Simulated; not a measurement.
# S2KPNi, a composed functional: a self-consistent calculation at fixed positions

Program: an electronic-structure code (development build), plane waves with its own PAW datasets. The cell is a crystal's, with a point defect. It was generated, and needn't be a real material.

## Input

Lengths are in Å, energies in eV and positions fractional. Keys for the starting density, mixing and convergence are left out.

```yaml
crystal:
  lattice:
    - [0.009995, 3.922667, 0.001206]
    - [3.918223, 0.009995, -0.008621]
    - [1.978696, 1.964291, -6.621641]
  atoms:
    - { symbol: S, position: [0.325897, 0.331465, 0.253143] }
    - { symbol: S, position: [0.638172, 0.668009, 0.699498] }
    - { symbol: K, position: [0.963396, 0.064625, 0.985367] }
    - { symbol: P, position: [0.735786, 0.215006, 0.558842] }
    - { symbol: Ni, position: [0.306796, 0.75601, 0.495365] }
kpoints:
  mp_grid: { grid: [3, 3, 2], shift: [0, 0, 0] }
magnetization:
  spin_polarized: false
scf:
  occupations: { method: fermi_dirac }
hamiltonian:
  pseudopotentials: { kind: paw }
  xc: { exchange: pbesol, correlation: pbesol, exx: { coeff: 0.25 } }
basis:
  ecutwfc: 420
```

## Result

The hybrid ran on the mesh above. Its free energy and density were then corrected to a 5×5×3 mesh, by adding the change that a PBEsol run showed between the two meshes.

- Free energy: -9862.8300 eV per cell, -1972.5660 eV per atom (its zero depends on the PAW datasets)
- Valence electrons: 44
- k-points at the start of the run: 10
- Spin: not polarised

Electrons near each atom are the smooth valence density's integral over a sphere (radii in Å: S 1.32, K 1.40, P 1.39, Ni 1.38). The spheres may overlap, only waves up to 11 Å⁻¹ are summed, and the values aren't ionic charges.

| Atom | Electrons |
|---|---|
| S 1 | 5.20 |
| S 2 | 5.67 |
| K 3 | 7.85 |
| P 4 | 4.52 |
| Ni 5 | 17.64 |

Long-wave Fourier components of the smooth valence density, as its integral over the cell times exp(-iG·r), in electrons:

| h k l | d, Å | Re | Im |
|---|---|---|---|
| 0 0 1 | 6.618 | -14.6 | 1.23 |
| 1 0 0 | 3.762 | -3.58 | -10.7 |
| 0 1 1 | 3.761 | 0.41 | -15.2 |
| 1 0 1 | 3.760 | 4.85 | 12.4 |
| 0 1 0 | 3.752 | 3.07 | 10.1 |
| 0 0 2 | 3.309 | 15.5 | -1.26 |
| 0 1 2 | 2.936 | 7.35 | 12.2 |
| 1 0 -1 | 2.932 | 15.2 | 11.6 |
| 1 0 2 | 2.931 | 4.97 | -8.15 |
| 0 1 -1 | 2.923 | 7.18 | -15.3 |
| 1 1 1 | 2.779 | -4.85 | 5.54 |
| 1 -1 0 | 2.765 | -5.65 | 7.61 |
| 1 1 2 | 2.565 | 17.6 | -4.33 |
| 1 1 0 | 2.560 | 15.2 | -5.51 |

This state isn't known to be the ground state.
